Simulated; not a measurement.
# Ce3Pd3Mg3, PBE: a self-consistent calculation at fixed positions

Program: an electronic-structure code (development build), plane waves with its own PAW datasets. The cell is strained, with displaced atoms. It was generated, and needn't be a real material.

## Input

Lengths are in Å, energies in eV and positions fractional. Keys for the starting density, mixing and convergence are left out.

```yaml
crystal:
  lattice:
    - [3.863842, 6.638587, 0.009024]
    - [-3.821757, 6.614289, -0.032651]
    - [0.022289, -0.007296, 4.099041]
  atoms:
    - { symbol: Ce, position: [0.583333, 0.418635, 0.518731] }
    - { symbol: Ce, position: [0.420698, 0.001745, 0.500709] }
    - { symbol: Ce, position: [0.999232, 0.580536, 0.499788] }
    - { symbol: Pd, position: [0.99761, 0.003432, 0.504242] }
    - { symbol: Mg, position: [0.231951, 0.76911, 0.014068] }
    - { symbol: Mg, position: [0.76981, 0.00014, 0.996846] }
    - { symbol: Mg, position: [0.995043, 0.242266, 0.993039] }
    - { symbol: Pd, position: [0.330012, 0.335755, 0.009032] }
    - { symbol: Pd, position: [0.66754, 0.662051, 0.997047] }
kpoints:
  mp_grid: { grid: [3, 3, 5], shift: [0.0, 0.0, 0.5] }
magnetization:
  spin_polarized: false
scf:
  occupations: { method: fermi_dirac }
  lower_state_search: "off"
hamiltonian:
  pseudopotentials: { kind: paw }
  xc: pbe
basis:
  ecutwfc: 420
```

## Result

- Free energy: -46421.9437 eV per cell, -5157.9937 eV per atom (its zero depends on the PAW datasets)
- Energy extrapolated to zero smearing: -46421.5627 eV per cell
- Valence electrons: 120
- k-points at the start of the run: 23
- Spin: not polarised

Electrons near each atom are the smooth valence density's integral over a sphere (radii in Å: Ce 1.40, Pd 1.40, Mg 1.40). The spheres may overlap, only waves up to 11 Å⁻¹ are summed, and the values aren't ionic charges.

| Atom | Electrons |
|---|---|
| Ce 1 | 9.30 |
| Ce 2 | 9.29 |
| Ce 3 | 9.30 |
| Pd 4 | 17.34 |
| Mg 5 | 9.04 |
| Mg 6 | 9.06 |
| Mg 7 | 9.06 |
| Pd 8 | 17.29 |
| Pd 9 | 17.30 |

Long-wave Fourier components of the smooth valence density, as its integral over the cell times exp(-iG·r), in electrons:

| h k l | d, Å | Re | Im |
|---|---|---|---|
| 1 0 0 | 6.667 | 4.51 | 0.66 |
| 0 1 0 | 6.630 | 2.86 | -0.69 |
| 1 1 0 | 6.626 | 3.94 | -0.45 |
| 0 0 1 | 4.099 | 17.7 | 0.48 |
| 1 -1 0 | 3.843 | 26.6 | 2.61 |
| 2 1 0 | 3.841 | 27.6 | -1.30 |
| 1 2 0 | 3.819 | 27.3 | 3.45 |
| 0 1 -1 | 3.504 | -14.0 | 0.06 |
| 1 0 1 | 3.504 | -14.2 | 0.09 |
| 1 1 -1 | 3.491 | -13.4 | -0.83 |
| 1 1 1 | 3.480 | -11.3 | 0.43 |
| 1 0 -1 | 3.480 | -10.1 | -0.41 |
| 0 1 1 | 3.469 | -12.9 | 0.33 |
| 2 0 0 | 3.333 | 3.37 | 0.71 |

This state isn't known to be the ground state.
